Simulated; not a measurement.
# Ca2Mg2F7, PBEsol: a self-consistent calculation at fixed positions

Program: an electronic-structure code (development build), plane waves with its own PAW datasets. The cell is a crystal's, with a point defect. It was generated, and needn't be a real material.

## Input

Lengths are in Å, energies in eV and positions fractional. Keys for the starting density, mixing and convergence are left out.

```yaml
crystal:
  lattice:
    - [3.821448, -0.019342, 0.018487]
    - [1.946312, -7.038729, 0.025993]
    - [-0.026474, 0.013036, -5.50624]
  atoms:
    - { symbol: Ca, position: [0.346767, 0.296108, 0.905714] }
    - { symbol: Ca, position: [0.610226, 0.697216, 0.428987] }
    - { symbol: Mg, position: [0.911769, 0.17005, 0.379236] }
    - { symbol: Mg, position: [0.084671, 0.837524, 0.947775] }
    - { symbol: F, position: [0.823831, 0.325577, 0.67244] }
    - { symbol: F, position: [0.135607, 0.693532, 0.191938] }
    - { symbol: F, position: [0.06133, 0.903431, 0.542237] }
    - { symbol: F, position: [0.948411, 0.07885, 0.056134] }
    - { symbol: F, position: [0.789089, 0.392719, 0.155134] }
    - { symbol: F, position: [0.174924, 0.576563, 0.769541] }
    - { symbol: F, position: [0.548354, 0.79602, 0.878351] }
kpoints:
  mp_grid: { grid: [5, 3, 3], shift: [0.0, 0.0, 0.0] }
magnetization:
  spin_polarized: false
scf:
  occupations: { method: tetrahedron }
  lower_state_search: "off"
hamiltonian:
  pseudopotentials: { kind: paw }
  xc: pbesol
total_charge: 2
basis:
  ecutwfc: 420
```

## Result

- Free energy: -13040.6404 eV per cell, -1185.5128 eV per atom (its zero depends on the PAW datasets)
- Valence electrons: 87
- k-points at the start of the run: 23
- Spin: not polarised

Electrons near each atom are the smooth valence density's integral over a sphere (radii in Å: Ca 1.40, Mg 1.40, F 0.96). The spheres may overlap, only waves up to 11 Å⁻¹ are summed, and the values aren't ionic charges.

| Atom | Electrons |
|---|---|
| Ca 1 | 8.45 |
| Ca 2 | 8.30 |
| Mg 3 | 9.50 |
| Mg 4 | 11.09 |
| F 5 | 6.67 |
| F 6 | 6.71 |
| F 7 | 6.64 |
| F 8 | 6.75 |
| F 9 | 6.65 |
| F 10 | 6.57 |
| F 11 | 6.66 |

Long-wave Fourier components of the smooth valence density, as its integral over the cell times exp(-iG·r), in electrons:

| h k l | d, Å | Re | Im |
|---|---|---|---|
| 0 1 0 | 7.029 | 0.37 | 6.16 |
| 0 0 1 | 5.506 | 9.88 | 2.74 |
| 0 1 -1 | 4.344 | 2.32 | 3.40 |
| 0 1 1 | 4.325 | -1.85 | -1.86 |
| 1 1 0 | 3.697 | 24.7 | -5.03 |
| 1 0 0 | 3.678 | 21.0 | 1.85 |
| 0 2 0 | 3.514 | -20.6 | 5.87 |
| 1 1 -1 | 3.084 | 5.58 | 18.2 |
| 1 0 -1 | 3.070 | -9.07 | -3.68 |
| 1 1 1 | 3.054 | -8.21 | 3.03 |
| 1 0 1 | 3.047 | 9.00 | -16.1 |
| 1 2 0 | 2.976 | 4.37 | -4.19 |
| 0 2 -1 | 2.969 | 11.2 | 7.55 |
| 0 2 1 | 2.956 | -14.2 | 8.06 |

This state isn't known to be the ground state.
